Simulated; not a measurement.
# Ba2Al2Ge2H2, PBE: a self-consistent calculation at fixed positions

Program: an electronic-structure code (development build), plane waves with its own PAW datasets. The cell is strained, with displaced atoms. It was generated, and needn't be a real material.

## Input

Lengths are in Å, energies in eV and positions fractional. Keys for the starting density, mixing and convergence are left out.

```yaml
crystal:
  lattice:
    - [6.614466, 3.822986, -0.002787]
    - [-2.214515, 3.839776, -0.011315]
    - [0.005119, -0.012729, 5.336605]
  atoms:
    - { symbol: Ba, position: [0.008954, 0.991831, 0.985988] }
    - { symbol: Ba, position: [0.497801, 0.498307, 0.998681] }
    - { symbol: Al, position: [0.33641, 0.991729, 0.543933] }
    - { symbol: Al, position: [0.836284, 0.502632, 0.541072] }
    - { symbol: Ge, position: [0.163692, 0.532017, 0.45835] }
    - { symbol: Ge, position: [0.671801, 0.99978, 0.445761] }
    - { symbol: H, position: [0.331657, 0.982913, 0.863485] }
    - { symbol: H, position: [0.839598, 0.505938, 0.859608] }
kpoints:
  mp_grid: { grid: [3, 4, 4], shift: [0.5, 0.5, 0.5] }
magnetization:
  spin_polarized: false
scf:
  occupations: { method: fermi_dirac }
  lower_state_search: "off"
hamiltonian:
  pseudopotentials: { kind: paw }
  xc: pbe
basis:
  ecutwfc: 420
```

## Result

- Free energy: -21599.9114 eV per cell, -2699.9889 eV per atom (its zero depends on the PAW datasets)
- Energy extrapolated to zero smearing: -21599.9108 eV per cell
- Valence electrons: 56
- k-points at the start of the run: 24
- Spin: not polarised

Electrons near each atom are the smooth valence density's integral over a sphere (radii in Å: Ba 1.40, Al 1.40, Ge 1.40, H 0.66). The spheres may overlap, only waves up to 11 Å⁻¹ are summed, and the values aren't ionic charges.

| Atom | Electrons |
|---|---|
| Ba 1 | 7.37 |
| Ba 2 | 7.35 |
| Al 3 | 2.15 |
| Al 4 | 2.17 |
| Ge 5 | 12.98 |
| Ge 6 | 12.95 |
| H 7 | 0.70 |
| H 8 | 0.69 |

Long-wave Fourier components of the smooth valence density, as its integral over the cell times exp(-iG·r), in electrons:

| h k l | d, Å | Re | Im |
|---|---|---|---|
| 1 0 0 | 7.640 | 0.61 | -0.27 |
| 0 0 1 | 5.337 | -12.2 | -4.29 |
| 0 1 0 | 4.433 | 0.23 | 2.83 |
| 1 0 -1 | 4.376 | -1.54 | -1.23 |
| 1 0 1 | 4.373 | 0.26 | 0.30 |
| 1 1 0 | 3.836 | -0.95 | 17.0 |
| 1 -1 0 | 3.832 | -4.90 | 14.2 |
| 2 0 0 | 3.820 | -3.30 | -16.0 |
| 0 1 -1 | 3.418 | -0.36 | -1.34 |
| 0 1 1 | 3.401 | 0.47 | -2.34 |
| 1 1 -1 | 3.122 | 8.33 | -19.2 |
| 1 -1 1 | 3.119 | 24.4 | -12.7 |
| 1 1 1 | 3.107 | 21.6 | -15.0 |
| 2 0 -1 | 3.107 | 23.2 | 13.1 |

This state isn't known to be the ground state.
